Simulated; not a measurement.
# Ag4Ba4, r2SCAN: a self-consistent calculation at fixed positions

Program: an electronic-structure code (development build), plane waves with its own PAW datasets. The cell matches entry 2105337 of the Crystallography Open Database, at 1.038 times its volume per atom.

## Input

Lengths are in Å, energies in eV and positions fractional. Keys for the starting density, mixing and convergence are left out.

```yaml
crystal:
  lattice:
    - [8.76473803, 0.0, 0.0]
    - [0.0, 5.04400195, 0.0]
    - [0.0, 0.0, 6.73377297]
  atoms:
    - { symbol: Ag, position: [0.033, 0.25, 0.631] }
    - { symbol: Ag, position: [0.467, 0.75, 0.131] }
    - { symbol: Ag, position: [0.533, 0.25, 0.869] }
    - { symbol: Ag, position: [0.967, 0.75, 0.369] }
    - { symbol: Ba, position: [0.18, 0.25, 0.129] }
    - { symbol: Ba, position: [0.32, 0.75, 0.629] }
    - { symbol: Ba, position: [0.68, 0.25, 0.371] }
    - { symbol: Ba, position: [0.82, 0.75, 0.871] }
kpoints:
  mp_grid: { grid: [2, 4, 3], shift: [0.5, 0.5, 0.0] }
magnetization:
  spin_polarized: false
scf:
  occupations: { method: fermi_dirac, width: 0.069 }
  lower_state_search: "off"
hamiltonian:
  pseudopotentials: { kind: paw }
  xc: r2scan
basis:
  ecutwfc: 500
```

## Result

- Free energy: -54275.7047 eV per cell, -6784.4631 eV per atom (its zero depends on the PAW datasets)
- Energy extrapolated to zero smearing: -54275.6518 eV per cell
- Valence electrons: 116
- k-points at the start of the run: 4
- Spin: not polarised

Electrons near each atom are the smooth valence density's integral over a sphere (radii in Å: Ag 1.40, Ba 1.40). The spheres may overlap, only waves up to 11 Å⁻¹ are summed, and the values aren't ionic charges.

| Atom | Electrons |
|---|---|
| Ag 1 | 18.02 |
| Ag 2 | 18.02 |
| Ag 3 | 18.02 |
| Ag 4 | 18.02 |
| Ba 5 | 7.33 |
| Ba 6 | 7.33 |
| Ba 7 | 7.33 |
| Ba 8 | 7.33 |

Long-wave Fourier components of the smooth valence density, as the integral over the cell of the density times exp(-iG·r), in electrons:

| h k l | d, Å | Re | Im |
|---|---|---|---|
| 1 0 1 | 5.340 | -36.3 | 0.00 |
| 1 0 -1 | 5.340 | -36.3 | 0.00 |
| 2 0 0 | 4.382 | 42.7 | 0.00 |
| 0 1 1 | 4.037 | 29.3 | 0.00 |
| 0 1 -1 | 4.037 | -29.3 | 0.00 |
| 2 0 1 | 3.673 | 6.69 | 0.00 |
| 2 0 -1 | 3.673 | -6.69 | 0.00 |
| 1 1 1 | 3.667 | -3.47 | 0.00 |
| 1 1 -1 | 3.667 | -3.47 | 0.00 |
| 1 -1 1 | 3.667 | 3.47 | 0.00 |
| 1 -1 -1 | 3.667 | 3.47 | 0.00 |
| 0 0 2 | 3.367 | -5.21 | 0.00 |
| 2 1 0 | 3.308 | -34.2 | 0.00 |
| 2 -1 0 | 3.308 | 34.2 | 0.00 |

This state isn't known to be the ground state.
